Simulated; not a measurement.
# Pd3Cd3Pr3, a composed functional: a self-consistent calculation at fixed positions

Program: an electronic-structure code (development build), plane waves with its own PAW datasets. The cell is strained, with displaced atoms. It was generated, and needn't be a real material.

## Input

Lengths are in Å, energies in eV and positions fractional. Keys for the starting density, mixing and convergence are left out.

```yaml
crystal:
  lattice:
    - [7.53921, 0.195023, 0.035122]
    - [-3.60071, 6.299157, 0.026274]
    - [0.018469, 0.026616, 3.924662]
  atoms:
    - { symbol: Pd, position: [0.331613, 0.66788, 0.994126] }
    - { symbol: Pd, position: [0.665436, 0.328197, 0.996687] }
    - { symbol: Cd, position: [0.25065, 0.998002, 0.991192] }
    - { symbol: Cd, position: [0.738934, 0.747841, 0.004264] }
    - { symbol: Cd, position: [0.005438, 0.254161, 0.008524] }
    - { symbol: Pd, position: [0.9932, 0.996867, 0.497072] }
    - { symbol: Pr, position: [0.592979, 0.001986, 0.489377] }
    - { symbol: Pr, position: [0.413168, 0.408042, 0.499476] }
    - { symbol: Pr, position: [0.009022, 0.600516, 0.504648] }
kpoints:
  mp_grid: { grid: [3, 3, 5], shift: [0.0, 0.5, 0.5] }
magnetization:
  spin_polarized: false
scf:
  occupations: { method: fermi_dirac }
  lower_state_search: "off"
hamiltonian:
  pseudopotentials: { kind: paw }
  xc:
    exchange: { pbe: { weight: 1.0, kappa: 0.459, mu: 0.2009 } }
    correlation: lda
basis:
  ecutwfc: 420
```

## Result

- Free energy: -66773.2906 eV per cell, -7419.2545 eV per atom (its zero depends on the PAW datasets)
- Energy extrapolated to zero smearing: -66772.6324 eV per cell
- Valence electrons: 153
- k-points at the start of the run: 23
- Spin: not polarised

Electrons near each atom are the smooth valence density's integral over a sphere (radii in Å: Pd 1.40, Cd 1.40, Pr 1.40). The spheres may overlap, only waves up to 11 Å⁻¹ are summed, and the values aren't ionic charges.

| Atom | Electrons |
|---|---|
| Pd 1 | 17.48 |
| Pd 2 | 17.46 |
| Cd 3 | 18.99 |
| Cd 4 | 18.99 |
| Cd 5 | 19.00 |
| Pd 6 | 17.49 |
| Pr 7 | 10.54 |
| Pr 8 | 10.52 |
| Pr 9 | 10.52 |

Long-wave Fourier components of the smooth valence density, as its integral over the cell times exp(-iG·r), in electrons:

| h k l | d, Å | Re | Im |
|---|---|---|---|
| 1 0 0 | 6.642 | 9.57 | -0.38 |
| 0 1 0 | 6.390 | 11.2 | 0.69 |
| 1 -1 0 | 6.345 | 10.2 | 1.08 |
| 0 0 1 | 3.924 | 37.8 | -0.16 |
| 1 1 0 | 3.793 | 16.0 | -15.1 |
| 2 -1 0 | 3.766 | 14.2 | 18.0 |
| 1 -2 0 | 3.628 | 15.7 | -16.4 |
| 1 0 1 | 3.401 | -5.98 | -1.79 |
| 0 1 1 | 3.364 | -7.64 | -0.76 |
| 1 0 -1 | 3.357 | -9.15 | -0.23 |
| 1 -1 1 | 3.339 | -5.41 | -0.05 |
| 1 -1 -1 | 3.336 | -8.92 | 1.63 |
| 0 1 -1 | 3.324 | -6.21 | -0.10 |
| 2 0 0 | 3.321 | -2.50 | -2.97 |

This state isn't known to be the ground state.
